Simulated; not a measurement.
# LuS2Na, a composed functional: a self-consistent calculation at fixed positions

Program: an electronic-structure code (development build), plane waves with its own PAW datasets. The cell is strained, with displaced atoms. It was generated, and needn't be a real material.

## Input

Lengths are in Å, energies in eV and positions fractional. Keys for the starting density, mixing and convergence are left out.

```yaml
crystal:
  lattice:
    - [1.949584, 3.474042, 0.002781]
    - [-1.932782, 3.464342, 0.059336]
    - [-0.101165, -2.252191, 6.320625]
  atoms:
    - { symbol: Lu, position: [0.016891, 0.012771, 0.002167] }
    - { symbol: S, position: [0.248132, 0.270899, 0.762768] }
    - { symbol: S, position: [0.737338, 0.741601, 0.228808] }
    - { symbol: Na, position: [0.516442, 0.5022, 0.49887] }
kpoints:
  mp_grid: { grid: [5, 5, 3], shift: [0.0, 0.5, 0.0] }
magnetization:
  spin_polarized: false
scf:
  occupations: { method: fermi_dirac, width: 0.0271 }
  lower_state_search: "off"
hamiltonian:
  pseudopotentials: { kind: paw }
  xc: { exchange: { rpbe: 0.14, rpw86: 0.86 }, correlation: pbe }
basis:
  ecutwfc: 420
```

## Result

- Free energy: -18126.0045 eV per cell, -4531.5011 eV per atom (its zero depends on the PAW datasets)
- Energy extrapolated to zero smearing: -18126.0045 eV per cell
- Valence electrons: 46
- k-points at the start of the run: 38
- Spin: not polarised

Electrons near each atom are the smooth valence density's integral over a sphere (radii in Å: Lu 1.40, S 1.32, Na 1.40). The spheres may overlap, only waves up to 11 Å⁻¹ are summed, and the values aren't ionic charges.

| Atom | Electrons |
|---|---|
| Lu 1 | 22.84 |
| S 2 | 5.44 |
| S 3 | 5.47 |
| Na 4 | 8.32 |

Long-wave Fourier components of the smooth valence density, as its integral over the cell times exp(-iG·r), in electrons:

| h k l | d, Å | Re | Im |
|---|---|---|---|
| 0 0 1 | 6.338 | 15.3 | -0.32 |
| 1 1 -1 | 3.401 | 11.2 | -2.29 |
| 0 1 0 | 3.347 | 10.6 | -1.33 |
| 1 0 0 | 3.332 | 10.9 | -1.21 |
| 1 1 0 | 3.278 | 18.3 | -4.20 |
| 1 0 -1 | 3.214 | 18.5 | -2.53 |
| 0 0 2 | 3.169 | 18.7 | -0.70 |
| 0 1 -1 | 3.150 | 18.5 | -0.93 |
| 0 1 1 | 2.801 | 27.5 | -1.64 |
| 1 1 -2 | 2.778 | 27.2 | -3.65 |
| 1 0 1 | 2.741 | 27.0 | -2.22 |
| 1 1 1 | 2.587 | 8.14 | -2.46 |
| 1 0 -2 | 2.554 | 8.55 | -0.50 |
| 0 1 -2 | 2.483 | 8.56 | -0.59 |

This state isn't known to be the ground state.
